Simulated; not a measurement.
# NdBi2ClO4, PBE +U: a self-consistent calculation at fixed positions

Program: an electronic-structure code (development build), plane waves with its own PAW datasets. The cell is a known structure type with other elements put in, at an estimated volume. It was generated, and needn't be a real material.

## Input

Lengths are in Å, energies in eV and positions fractional. Keys for the starting density, mixing and convergence are left out.

```yaml
crystal:
  lattice:
    - [3.8509232, 0.0, 0.0]
    - [0.0, 3.8509232, 0.0]
    - [0.0, 0.0, 8.88544158]
  atoms:
    - { symbol: Nd, position: [0.0, 0.0, 0.0] }
    - { symbol: Bi, position: [0.5, 0.5, 0.7182] }
    - { symbol: Bi, position: [0.5, 0.5, 0.2818] }
    - { symbol: Cl, position: [0.0, 0.0, 0.5] }
    - { symbol: O, position: [0.5, 0.0, 0.842] }
    - { symbol: O, position: [0.0, 0.5, 0.842] }
    - { symbol: O, position: [0.5, 0.0, 0.158] }
    - { symbol: O, position: [0.0, 0.5, 0.158] }
kpoints:
  mp_grid: { grid: [5, 5, 2], shift: [0.0, 0.0, 0.0] }
magnetization:
  spin_polarized: true
scf:
  occupations: { method: fermi_dirac }
hamiltonian:
  pseudopotentials: { kind: paw }
  xc: pbe
  hubbard:
    projectors: all-electron-atomic
    sites: [{ species: Nd, l: f, u_eff: 5.91 }]
basis:
  ecutwfc: 420
```

## Result

- Free energy: -35477.8322 eV per cell, -4434.7290 eV per atom (its zero depends on the PAW datasets)
- Energy extrapolated to zero smearing: -35477.8321 eV per cell
- Valence electrons: 75
- k-points at the start of the run: 26 (the crystal's symmetry wasn't imposed)
- Spin: collinear
- Total spin moment of the cell: about 3.0 μB

Electrons near each atom are the smooth valence density's integral over a sphere (radii in Å: Nd 1.40, Bi 1.40, Cl 1.28, O 0.95). The spheres may overlap, only waves up to 11 Å⁻¹ are summed, and the values aren't ionic charges. The spin moments are the program's own, from other spheres that don't overlap.

| Atom | Electrons | Spin moment, μB |
|---|---|---|
| Nd 1 | 11.63 | 2.89 |
| Bi 2 | 12.76 | 0.00 |
| Bi 3 | 12.76 | 0.00 |
| Cl 4 | 6.20 | 0.00 |
| O 5 | 5.73 | -0.01 |
| O 6 | 5.73 | -0.01 |
| O 7 | 5.73 | -0.01 |
| O 8 | 5.73 | -0.01 |

Eigenvalues of the Hubbard occupation matrices (spin up; spin down):

- Nd 1 4f: 0.02 0.02 0.02 0.05 1.00 1.00 1.00; 0.01 0.01 0.01 0.01 0.02 0.02 0.04

Long-wave Fourier components of the smooth valence density, as its integral over the cell times exp(-iG·r), in electrons:

| h k l | d, Å | Re | Im |
|---|---|---|---|
| 0 0 1 | 8.885 | 13.4 | 0.00 |
| 0 0 2 | 4.443 | -13.6 | 0.00 |
| 0 1 0 | 3.851 | -6.15 | 0.00 |
| 1 0 0 | 3.851 | -6.15 | 0.00 |
| 0 1 1 | 3.533 | 7.33 | 0.00 |
| 0 1 -1 | 3.533 | 7.33 | 0.00 |
| 1 0 1 | 3.533 | 7.33 | 0.00 |
| 1 0 -1 | 3.533 | 7.33 | 0.00 |
| 0 0 3 | 2.962 | -5.99 | 0.00 |
| 0 1 2 | 2.910 | 23.7 | 0.00 |
| 0 1 -2 | 2.910 | 23.7 | 0.00 |
| 1 0 2 | 2.910 | 23.7 | 0.00 |
| 1 0 -2 | 2.910 | 23.7 | 0.00 |
| 1 1 0 | 2.723 | 5.89 | 0.00 |

This state isn't known to be the ground state. An open f shell has many self-consistent states, and a run often ends in a higher one.
